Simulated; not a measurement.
# Li2GeSeAu6, a composed functional: a self-consistent calculation at fixed positions

Program: an electronic-structure code (development build), plane waves with its own PAW datasets. The cell is a known structure type with other elements put in, at an estimated volume. It was generated, and needn't be a real material.

## Input

Lengths are in Å, energies in eV and positions fractional. Keys for the starting density, mixing and convergence are left out.

```yaml
crystal:
  lattice:
    - [2.803669, 4.856095, 0.0]
    - [-2.803669, 4.856095, 0.0]
    - [0.0, -3.237396, 5.363033]
  atoms:
    - { symbol: Li, position: [0.30167, 0.30167, 0.90501] }
    - { symbol: Li, position: [0.03233, 0.03233, 0.09699] }
    - { symbol: Ge, position: [0.50701, 0.50701, 0.52103] }
    - { symbol: Se, position: [0.82695, 0.82695, 0.48085] }
    - { symbol: Au, position: [0.873, 0.617, 0.725] }
    - { symbol: Au, position: [0.235, 0.873, 0.725] }
    - { symbol: Au, position: [0.617, 0.235, 0.725] }
    - { symbol: Au, position: [0.103, 0.455, 0.275] }
    - { symbol: Au, position: [0.717, 0.103, 0.275] }
    - { symbol: Au, position: [0.455, 0.717, 0.275] }
kpoints:
  mp_grid: { grid: [4, 4, 4], shift: [0.0, 0.0, 0.5] }
magnetization:
  spin_polarized: false
scf:
  occupations: { method: fermi_dirac, width: 0.0581 }
  lower_state_search: "off"
hamiltonian:
  pseudopotentials: { kind: paw }
  xc: { exchange: r2scan, correlation: pbe }
basis:
  ecutwfc: 500
```

## Result

- Free energy: -89142.1735 eV per cell, -8914.2173 eV per atom (its zero depends on the PAW datasets)
- Energy extrapolated to zero smearing: -89142.1603 eV per cell
- Valence electrons: 150
- k-points at the start of the run: 12
- Spin: not polarised

Electrons near each atom are the smooth valence density's integral over a sphere (radii in Å: Li 1.40, Ge 1.40, Se 1.40, Au 1.40). The spheres may overlap, only waves up to 11 Å⁻¹ are summed, and the values aren't ionic charges.

| Atom | Electrons |
|---|---|
| Li 1 | 3.71 |
| Li 2 | 3.76 |
| Ge 3 | 16.01 |
| Se 4 | 17.79 |
| Au 5 | 18.53 |
| Au 6 | 18.53 |
| Au 7 | 18.53 |
| Au 8 | 18.51 |
| Au 9 | 18.51 |
| Au 10 | 18.51 |

Long-wave Fourier components of the smooth valence density, as its integral over the cell times exp(-iG·r), in electrons:

| h k l | d, Å | Re | Im |
|---|---|---|---|
| 0 0 1 | 5.363 | -36.8 | -0.09 |
| 0 1 0 | 4.649 | -8.85 | 17.0 |
| 1 1 -1 | 4.649 | -8.85 | -17.0 |
| 1 0 0 | 4.649 | -8.85 | 17.0 |
| 0 1 -1 | 4.157 | 9.18 | -17.0 |
| 1 1 0 | 4.157 | 9.18 | 17.0 |
| 1 0 -1 | 4.157 | 9.18 | -17.0 |
| 0 1 1 | 3.098 | 4.68 | -11.3 |
| 1 1 -2 | 3.098 | 4.68 | 11.3 |
| 1 0 1 | 3.098 | 4.68 | -11.3 |
| 1 2 -1 | 2.804 | -8.11 | 0.20 |
| 1 -1 0 | 2.804 | -8.11 | 0.20 |
| 2 1 -1 | 2.804 | -8.11 | -0.20 |
| 0 1 -2 | 2.682 | -0.77 | 3.47 |

This state isn't known to be the ground state.
